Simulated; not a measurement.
# Au3Pd, r2SCAN: a self-consistent calculation at fixed positions

Program: an electronic-structure code (development build), plane waves with its own PAW datasets. The cell is a known structure type with other elements put in, then strained and with its atoms displaced. It was generated, and needn't be a real material.

## Input

Lengths are in Å, energies in eV and positions fractional. Keys for the starting density, mixing and convergence are left out.

```yaml
crystal:
  lattice:
    - [4.361995, -0.003023, 0.002223]
    - [-0.003023, 4.352591, 0.003835]
    - [0.002223, 0.003835, 4.364142]
  atoms:
    - { symbol: Au, position: [3.7e-05, 0.497777, 0.519027] }
    - { symbol: Au, position: [0.505386, 0.98295, 0.514392] }
    - { symbol: Au, position: [0.505033, 0.506246, 0.995816] }
    - { symbol: Pd, position: [0.985876, 0.996984, 0.981695] }
kpoints:
  mp_grid: { grid: [4, 4, 4], shift: [0.5, 0.5, 0.5] }
magnetization:
  spin_polarized: false
scf:
  occupations: { method: fermi_dirac }
  lower_state_search: "off"
hamiltonian:
  pseudopotentials: { kind: paw }
  xc: r2scan
basis:
  ecutwfc: 500
```

## Result

- Free energy: -46475.5482 eV per cell, -11618.8871 eV per atom (its zero depends on the PAW datasets)
- Energy extrapolated to zero smearing: -46475.5237 eV per cell
- Valence electrons: 75
- k-points at the start of the run: 32
- Spin: not polarised

Electrons near each atom are the smooth valence density's integral over a sphere (radii in Å: Au 1.40, Pd 1.40). The spheres may overlap, only waves up to 11 Å⁻¹ are summed, and the values aren't ionic charges.

| Atom | Electrons |
|---|---|
| Au 1 | 17.66 |
| Au 2 | 17.66 |
| Au 3 | 17.66 |
| Pd 4 | 17.01 |

Long-wave Fourier components of the smooth valence density, as its integral over the cell times exp(-iG·r), in electrons:

| h k l | d, Å | Re | Im |
|---|---|---|---|
| 0 0 1 | 4.364 | -0.36 | 5.20 |
| 1 0 0 | 4.362 | -0.47 | 2.27 |
| 0 1 0 | 4.353 | -0.50 | 2.25 |
| 1 0 1 | 3.087 | -0.35 | 2.44 |
| 0 1 1 | 3.084 | -0.27 | 0.29 |
| 1 0 -1 | 3.084 | -0.02 | -0.37 |
| 1 -1 0 | 3.083 | 0.00 | 2.79 |
| 0 1 -1 | 3.079 | 0.00 | -1.12 |
| 1 1 0 | 3.079 | -0.16 | -0.61 |
| 1 -1 -1 | 2.519 | 39.3 | -0.10 |
| 1 1 1 | 2.518 | 39.1 | 0.56 |
| 1 -1 1 | 2.518 | 38.8 | -1.39 |
| 1 1 -1 | 2.514 | 39.0 | 1.87 |
| 0 0 2 | 2.182 | 32.3 | -1.04 |

This state isn't known to be the ground state.
